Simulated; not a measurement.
# Se4Cr2, BLYP: a self-consistent calculation at fixed positions

Program: an electronic-structure code (development build), plane waves with its own PAW datasets. The cell is strained, with displaced atoms. It was generated, and needn't be a real material.

## Input

Lengths are in Å, energies in eV and positions fractional. Keys for the starting density, mixing and convergence are left out.

```yaml
crystal:
  lattice:
    - [3.111732, 5.453882, 0.010047]
    - [3.111217, -1.817667, 0.001562]
    - [-2.072958, -1.831478, -11.546588]
  atoms:
    - { symbol: Se, position: [0.219381, 0.527429, 0.127057] }
    - { symbol: Se, position: [0.732092, 0.038343, 0.120426] }
    - { symbol: Se, position: [0.289445, 0.947362, 0.885497] }
    - { symbol: Se, position: [0.786982, 0.454616, 0.882909] }
    - { symbol: Cr, position: [0.990887, 0.975501, 0.996762] }
    - { symbol: Cr, position: [0.493015, 0.496948, 0.00453] }
kpoints:
  mp_grid: { grid: [3, 5, 2], shift: [0.0, 0.0, 0.5] }
magnetization:
  spin_polarized: false
scf:
  occupations: { method: methfessel_paxton, width: 0.0189 }
  lower_state_search: "off"
hamiltonian:
  pseudopotentials: { kind: paw }
  xc: blyp
basis:
  ecutwfc: 420
```

## Result

- Free energy: -28691.1955 eV per cell, -4781.8659 eV per atom (its zero depends on the PAW datasets)
- Energy extrapolated to zero smearing: -28691.1956 eV per cell
- Valence electrons: 92
- k-points at the start of the run: 15
- Spin: not polarised

Electrons near each atom are the smooth valence density's integral over a sphere (radii in Å: Se 1.40, Cr 1.40). The spheres may overlap, only waves up to 11 Å⁻¹ are summed, and the values aren't ionic charges.

| Atom | Electrons |
|---|---|
| Se 1 | 14.94 |
| Se 2 | 15.01 |
| Se 3 | 15.03 |
| Se 4 | 15.03 |
| Cr 5 | 13.45 |
| Cr 6 | 13.40 |

Long-wave Fourier components of the smooth valence density, as its integral over the cell times exp(-iG·r), in electrons:

| h k l | d, Å | Re | Im |
|---|---|---|---|
| 0 0 1 | 11.542 | 72.2 | -1.24 |
| 1 0 0 | 6.120 | 0.91 | 0.39 |
| 1 0 -1 | 5.989 | 1.07 | 0.94 |
| 0 0 2 | 5.771 | 28.2 | -0.36 |
| 1 0 1 | 4.967 | 0.01 | 0.23 |
| 1 0 -2 | 4.763 | -0.27 | 0.96 |
| 0 0 3 | 3.847 | -9.96 | 2.13 |
| 1 0 2 | 3.797 | -0.26 | 0.67 |
| 1 0 -3 | 3.645 | -2.17 | -0.15 |
| 0 1 0 | 3.592 | -0.45 | 1.12 |
| 0 1 -1 | 3.508 | 0.93 | 0.45 |
| 0 1 1 | 3.357 | -0.69 | 1.84 |
| 0 1 -2 | 3.162 | 2.43 | 0.35 |
| 2 0 -1 | 3.136 | 0.79 | 3.35 |

This state isn't known to be the ground state.
